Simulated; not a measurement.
# Co3CeGe2, r2SCAN +U: a self-consistent calculation at fixed positions

Program: an electronic-structure code (development build), plane waves with its own PAW datasets. The cell is a known structure type with other elements put in, then strained and with its atoms displaced. It was generated, and needn't be a real material.

## Input

Lengths are in Å, energies in eV and positions fractional. Keys for the starting density, mixing and convergence are left out.

```yaml
crystal:
  lattice:
    - [4.52979, 7.843785, 0.067185]
    - [-4.566612, 7.865044, 0.028247]
    - [0.017951, 0.025401, 4.273799]
  atoms:
    - { symbol: Co, position: [0.509585, 0.493732, 0.503613], spin: 3.0 }
    - { symbol: Co, position: [0.489194, 0.006323, 0.484953], spin: 3.0 }
    - { symbol: Co, position: [0.000712, 0.504946, 0.501507], spin: 3.0 }
    - { symbol: Ce, position: [0.008715, 0.003326, 0.013037], spin: 1.0 }
    - { symbol: Ge, position: [0.339545, 0.324303, 0.970524] }
    - { symbol: Ge, position: [0.670581, 0.657759, 0.996049] }
kpoints:
  mp_grid: { grid: [3, 3, 4], shift: [0.5, 0.5, 0.0] }
magnetization:
  spin_polarized: true
scf:
  occupations: { method: gaussian, width: 0.0482 }
hamiltonian:
  pseudopotentials: { kind: paw }
  xc: r2scan
  hubbard:
    projectors: all-electron-ortho-atomic
    sites:
      - { species: Ce, l: f, u: 7.73, j: 0.58 }
      - { species: Co, l: d, u: 5.03, j: 0.53 }
basis:
  ecutwfc: 500
```

## Result

- Free energy: -30574.0539 eV per cell, -5095.6756 eV per atom (its zero depends on the PAW datasets)
- Energy extrapolated to zero smearing: -30574.0512 eV per cell
- Valence electrons: 91
- k-points at the start of the run: 19
- Spin: collinear
- Total spin moment of the cell: about 7.5 μB

Electrons near each atom are the smooth valence density's integral over a sphere (radii in Å: Co 1.39, Ce 1.40, Ge 1.40). The spheres may overlap, only waves up to 11 Å⁻¹ are summed, and the values aren't ionic charges. The spin moments are the program's own, from other spheres that don't overlap.

| Atom | Electrons | Spin moment, μB |
|---|---|---|
| Co 1 | 15.74 | 2.04 |
| Co 2 | 15.74 | 2.04 |
| Co 3 | 15.73 | 2.04 |
| Ce 4 | 9.12 | 1.91 |
| Ge 5 | 12.33 | -0.34 |
| Ge 6 | 12.32 | -0.35 |

Long-wave Fourier components of the smooth valence density, as its integral over the cell times exp(-iG·r), in electrons:

| h k l | d, Å | Re | Im |
|---|---|---|---|
| 0 1 0 | 7.888 | -19.3 | -1.73 |
| 1 0 0 | 7.855 | -19.4 | -0.32 |
| 1 1 0 | 7.854 | -19.2 | -1.30 |
| 1 -1 0 | 4.548 | 15.8 | -5.74 |
| 1 2 0 | 4.547 | 15.7 | 0.08 |
| 2 1 0 | 4.529 | 15.8 | 2.06 |
| 0 0 1 | 4.273 | -14.1 | 0.96 |
| 0 2 0 | 3.944 | 37.8 | -2.40 |
| 2 0 0 | 3.928 | 37.8 | 0.06 |
| 2 2 0 | 3.927 | 37.4 | -2.34 |
| 1 0 1 | 3.775 | 10.1 | -0.20 |
| 1 1 1 | 3.773 | 7.53 | -0.81 |
| 0 1 -1 | 3.760 | 7.59 | 3.38 |
| 0 1 1 | 3.755 | 10.5 | -3.17 |

A later search on this cell and these settings reached a state 63 meV per atom lower, so the state above isn't the ground state. An open f shell has many self-consistent states, and a run often ends in a higher one.
